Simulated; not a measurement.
# Cl5Ga2, PBE: a self-consistent calculation at fixed positions

Program: an electronic-structure code (development build), plane waves with its own PAW datasets. The cell is a crystal's, with a point defect. It was generated, and needn't be a real material.

## Input

Lengths are in Å, energies in eV and positions fractional. Keys for the starting density, mixing and convergence are left out.

```yaml
crystal:
  lattice:
    - [0.019104, 6.938335, 0.02078]
    - [5.998755, -3.452519, 0.008064]
    - [-1.879854, 3.446624, -5.697419]
  atoms:
    - { symbol: Cl, position: [0.733943, 0.017849, 0.002153] }
    - { symbol: Cl, position: [0.24885, 0.013436, 0.018724] }
    - { symbol: Cl, position: [0.293834, 0.202988, 0.566669] }
    - { symbol: Cl, position: [0.181896, 0.605271, 0.202337] }
    - { symbol: Cl, position: [0.83393, 0.44451, 0.808998] }
    - { symbol: Ga, position: [0.373526, 0.88064, 0.17847] }
    - { symbol: Ga, position: [0.654686, 0.102361, 0.776498] }
kpoints:
  mp_grid: { grid: [3, 3, 3], shift: [0.0, 0.5, 0.5] }
magnetization:
  spin_polarized: false
scf:
  occupations: { method: fermi_dirac, width: 0.0857 }
  lower_state_search: "off"
hamiltonian:
  pseudopotentials: { kind: paw }
  xc: pbe
basis:
  ecutwfc: 420
```

## Result

- Free energy: -12966.3191 eV per cell, -1852.3313 eV per atom (its zero depends on the PAW datasets)
- Energy extrapolated to zero smearing: -12966.2712 eV per cell
- Valence electrons: 61
- k-points at the start of the run: 14
- Spin: not polarised

Electrons near each atom are the smooth valence density's integral over a sphere (radii in Å: Cl 1.28, Ga 1.40). The spheres may overlap, only waves up to 11 Å⁻¹ are summed, and the values aren't ionic charges.

| Atom | Electrons |
|---|---|
| Cl 1 | 6.34 |
| Cl 2 | 6.22 |
| Cl 3 | 6.14 |
| Cl 4 | 6.72 |
| Cl 5 | 6.32 |
| Ga 6 | 13.22 |
| Ga 7 | 12.29 |

Long-wave Fourier components of the smooth valence density, as its integral over the cell times exp(-iG·r), in electrons:

| h k l | d, Å | Re | Im |
|---|---|---|---|
| 0 0 1 | 5.702 | 16.6 | 2.60 |
| 0 1 0 | 5.698 | 20.4 | -4.34 |
| 1 0 0 | 5.675 | -11.2 | -4.73 |
| 1 -1 1 | 5.633 | -12.4 | 4.82 |
| 1 -1 0 | 4.940 | -26.2 | -1.20 |
| 1 0 1 | 4.932 | -25.3 | 3.79 |
| 0 1 -1 | 4.878 | -9.10 | 5.52 |
| 0 1 1 | 3.512 | 26.2 | 5.90 |
| 1 0 -1 | 3.482 | 17.9 | 1.69 |
| 1 1 0 | 3.477 | -4.00 | -0.14 |
| 2 -1 1 | 3.469 | 22.9 | -1.41 |
| 1 -2 1 | 3.460 | 0.86 | -1.10 |
| 1 -1 2 | 3.459 | 20.8 | -1.99 |
| 1 -1 -1 | 2.989 | -11.2 | 0.42 |

This state isn't known to be the ground state.
